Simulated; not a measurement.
# Dy4In2, PBE +U: a self-consistent calculation at fixed positions

Program: an electronic-structure code (development build), plane waves with its own PAW datasets. The cell matches entry 1525488 of the Crystallography Open Database, at 1.013 times its volume per atom.

## Input

Lengths are in Å, energies in eV and positions fractional. Keys for the starting density, mixing and convergence are left out.

```yaml
crystal:
  lattice:
    - [5.36574121, 0.0, 0.0]
    - [-2.6828706, 4.64686445, 0.0]
    - [0.0, 0.0, 6.70541906]
  atoms:
    - { symbol: Dy, position: [0.3333, 0.6667, 0.75], spin: 5.0 }
    - { symbol: Dy, position: [0.6666, 0.3333, 0.25], spin: -5.0 }
    - { symbol: In, position: [0.3333, 0.6667, 0.25] }
    - { symbol: In, position: [0.6666, 0.3333, 0.75] }
    - { symbol: Dy, position: [0.0, 0.0, 0.0], spin: 5.0 }
    - { symbol: Dy, position: [0.0, 0.0, 0.5], spin: -5.0 }
kpoints:
  mp_grid: { grid: [4, 4, 3], shift: [0.0, 0.0, 0.0] }
magnetization:
  spin_polarized: true
scf:
  occupations: { method: fermi_dirac }
hamiltonian:
  pseudopotentials: { kind: paw }
  xc: pbe
  hubbard:
    projectors: all-electron-ortho-atomic
    sites: [{ species: Dy, l: f, u_eff: 2.52 }]
basis:
  ecutwfc: 420
```

## Result

- Free energy: -53617.8426 eV per cell, -8936.3071 eV per atom (its zero depends on the PAW datasets)
- Energy extrapolated to zero smearing: -53617.6718 eV per cell
- Valence electrons: 106
- k-points at the start of the run: 26
- Spin: collinear
- Total spin moment of the cell: about 0.0 μB

Electrons near each atom are the smooth valence density's integral over a sphere (radii in Å: Dy 1.40, In 1.40). The spheres may overlap, only waves up to 11 Å⁻¹ are summed, and the values aren't ionic charges. The spin moments are the program's own, from other spheres that don't overlap.

| Atom | Electrons | Spin moment, μB |
|---|---|---|
| Dy 1 | 17.81 | 4.73 |
| Dy 2 | 17.81 | -4.73 |
| In 3 | 11.59 | 0.00 |
| In 4 | 11.59 | 0.00 |
| Dy 5 | 17.78 | 4.70 |
| Dy 6 | 17.79 | -4.70 |

Long-wave Fourier components of the smooth valence density, as its integral over the cell times exp(-iG·r), in electrons:

| h k l | d, Å | Re | Im |
|---|---|---|---|
| 1 0 0 | 4.647 | 5.75 | -0.01 |
| 1 -1 0 | 4.647 | 5.75 | -0.01 |
| 0 1 0 | 4.647 | 5.77 | 0.00 |
| 1 0 1 | 3.819 | 9.35 | 0.00 |
| 1 0 -1 | 3.819 | -9.35 | 0.00 |
| 1 -1 1 | 3.819 | -9.36 | 0.00 |
| 1 -1 -1 | 3.819 | 9.36 | 0.00 |
| 0 1 1 | 3.819 | -9.36 | 0.00 |
| 0 1 -1 | 3.819 | 9.35 | 0.00 |
| 0 0 2 | 3.353 | -16.7 | 0.00 |
| 1 0 2 | 2.719 | 41.8 | 0.00 |
| 1 0 -2 | 2.719 | 41.8 | 0.00 |
| 1 -1 2 | 2.719 | 41.8 | 0.02 |
| 1 -1 -2 | 2.719 | 41.8 | 0.01 |

A later search on this cell and these settings reached a lower state, so the state above isn't the ground state. An open f shell has many self-consistent states, and a run often ends in a higher one.
